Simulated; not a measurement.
# EuSe2Rb, r2SCAN: a self-consistent calculation at fixed positions

Program: an electronic-structure code (development build), plane waves with its own PAW datasets. The cell is a known structure type with other elements put in, then strained and with its atoms displaced. It was generated, and needn't be a real material.

## Input

Lengths are in Å, energies in eV and positions fractional. Keys for the starting density, mixing and convergence are left out.

```yaml
crystal:
  lattice:
    - [2.038289, 3.647638, 0.004312]
    - [-2.078186, 3.670673, -0.062335]
    - [-1.941642, 1.169283, 7.931909]
  atoms:
    - { symbol: Eu, position: [0.504594, 0.95918, 0.485318] }
    - { symbol: Se, position: [0.215948, 0.534182, 0.674455] }
    - { symbol: Se, position: [0.767571, 0.454452, 0.295866] }
    - { symbol: Rb, position: [0.957037, 0.052791, 0.998513] }
kpoints:
  mp_grid: { grid: [5, 5, 3], shift: [0.5, 0.5, 0.5] }
magnetization:
  spin_polarized: false
scf:
  occupations: { method: fermi_dirac }
hamiltonian:
  pseudopotentials: { kind: paw }
  xc: r2scan
basis:
  ecutwfc: 500
```

## Result

- Free energy: -23014.6144 eV per cell, -5753.6536 eV per atom (its zero depends on the PAW datasets)
- Energy extrapolated to zero smearing: -23014.6112 eV per cell
- Valence electrons: 58
- k-points at the start of the run: 38
- Spin: not polarised

Electrons near each atom are the smooth valence density's integral over a sphere (radii in Å: Eu 1.40, Se 1.40, Rb 1.40). The spheres may overlap, only waves up to 11 Å⁻¹ are summed, and the values aren't ionic charges.

| Atom | Electrons |
|---|---|
| Eu 1 | 14.73 |
| Se 2 | 15.18 |
| Se 3 | 15.22 |
| Rb 4 | 7.47 |

Long-wave Fourier components of the smooth valence density, as its integral over the cell times exp(-iG·r), in electrons:

| h k l | d, Å | Re | Im |
|---|---|---|---|
| 0 0 1 | 7.971 | -18.7 | -2.38 |
| 0 0 2 | 3.986 | -1.15 | -1.18 |
| 1 1 0 | 3.625 | -3.49 | -2.64 |
| 0 1 1 | 3.545 | -2.29 | -4.91 |
| 1 0 0 | 3.542 | -2.10 | 1.88 |
| 0 1 0 | 3.484 | -8.15 | 0.31 |
| 1 1 1 | 3.483 | -7.43 | -0.99 |
| 1 0 -1 | 3.403 | -7.91 | 0.92 |
| 1 1 -1 | 3.142 | 34.5 | 0.91 |
| 1 0 1 | 3.092 | 32.9 | 4.60 |
| 0 1 2 | 3.039 | 31.6 | 7.07 |
| 0 1 -1 | 2.928 | 7.28 | -3.66 |
| 1 1 2 | 2.885 | 8.33 | -0.27 |
| 1 0 -2 | 2.834 | 6.66 | 1.29 |

This state isn't known to be the ground state.
